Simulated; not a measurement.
# Pt3Zn, r2SCAN: a self-consistent calculation at fixed positions

Program: an electronic-structure code (development build), plane waves with its own PAW datasets. The cell is a slab in vacuum. It was generated, and needn't be a real material.

## Input

Lengths are in Å, energies in eV and positions fractional. Keys for the starting density, mixing and convergence are left out.

```yaml
crystal:
  lattice:
    - [3.780681, 0.0, 0.0]
    - [0.066576, -3.983082, 0.0]
    - [0.0, 0.0, 12.653485]
  atoms:
    - { symbol: Pt, position: [0.916268, 0.428186, 0.076089] }
    - { symbol: Pt, position: [0.54469, 0.353798, 0.264189] }
    - { symbol: Pt, position: [0.458284, 0.935976, 0.082382] }
    - { symbol: Zn, position: [0.946388, 0.972744, 0.217634] }
kpoints:
  mp_grid: { grid: [5, 5, 1], shift: [0.0, 0.0, 0.0] }
magnetization:
  spin_polarized: false
scf:
  occupations: { method: fermi_dirac }
  lower_state_search: "off"
hamiltonian:
  pseudopotentials: { kind: paw }
  xc: r2scan
basis:
  ecutwfc: 500
```

## Result

- Free energy: -40932.5314 eV per cell, -10233.1328 eV per atom (its zero depends on the PAW datasets)
- Energy extrapolated to zero smearing: -40932.4706 eV per cell
- Valence electrons: 66
- k-points at the start of the run: 13
- Spin: not polarised

Electrons near each atom are the smooth valence density's integral over a sphere (radii in Å: Pt 1.40, Zn 1.40). The spheres may overlap, only waves up to 11 Å⁻¹ are summed, and the values aren't ionic charges.

| Atom | Electrons |
|---|---|
| Pt 1 | 16.88 |
| Pt 2 | 16.88 |
| Pt 3 | 16.94 |
| Zn 4 | 11.68 |

Long-wave Fourier components of the smooth valence density, as its integral over the cell times exp(-iG·r), in electrons:

| h k l | d, Å | Re | Im |
|---|---|---|---|
| 0 0 1 | 12.653 | 31.5 | -45.5 |
| 0 0 2 | 6.327 | -8.40 | -28.2 |
| 0 0 3 | 4.218 | -0.02 | -6.02 |
| 0 1 0 | 3.983 | 1.68 | -9.66 |
| 0 1 1 | 3.799 | -6.34 | -1.20 |
| 0 1 -1 | 3.799 | 11.4 | 2.42 |
| 1 0 0 | 3.780 | -4.92 | 9.94 |
| 1 0 1 | 3.622 | 9.72 | 7.62 |
| 1 0 -1 | 3.622 | -6.00 | -1.49 |
| 0 1 2 | 3.371 | 0.51 | 2.07 |
| 0 1 -2 | 3.371 | -3.57 | 12.8 |
| 1 0 2 | 3.245 | 6.22 | -7.84 |
| 1 0 -2 | 3.245 | 0.77 | -0.33 |
| 0 0 4 | 3.163 | 7.34 | -18.2 |

This state isn't known to be the ground state.
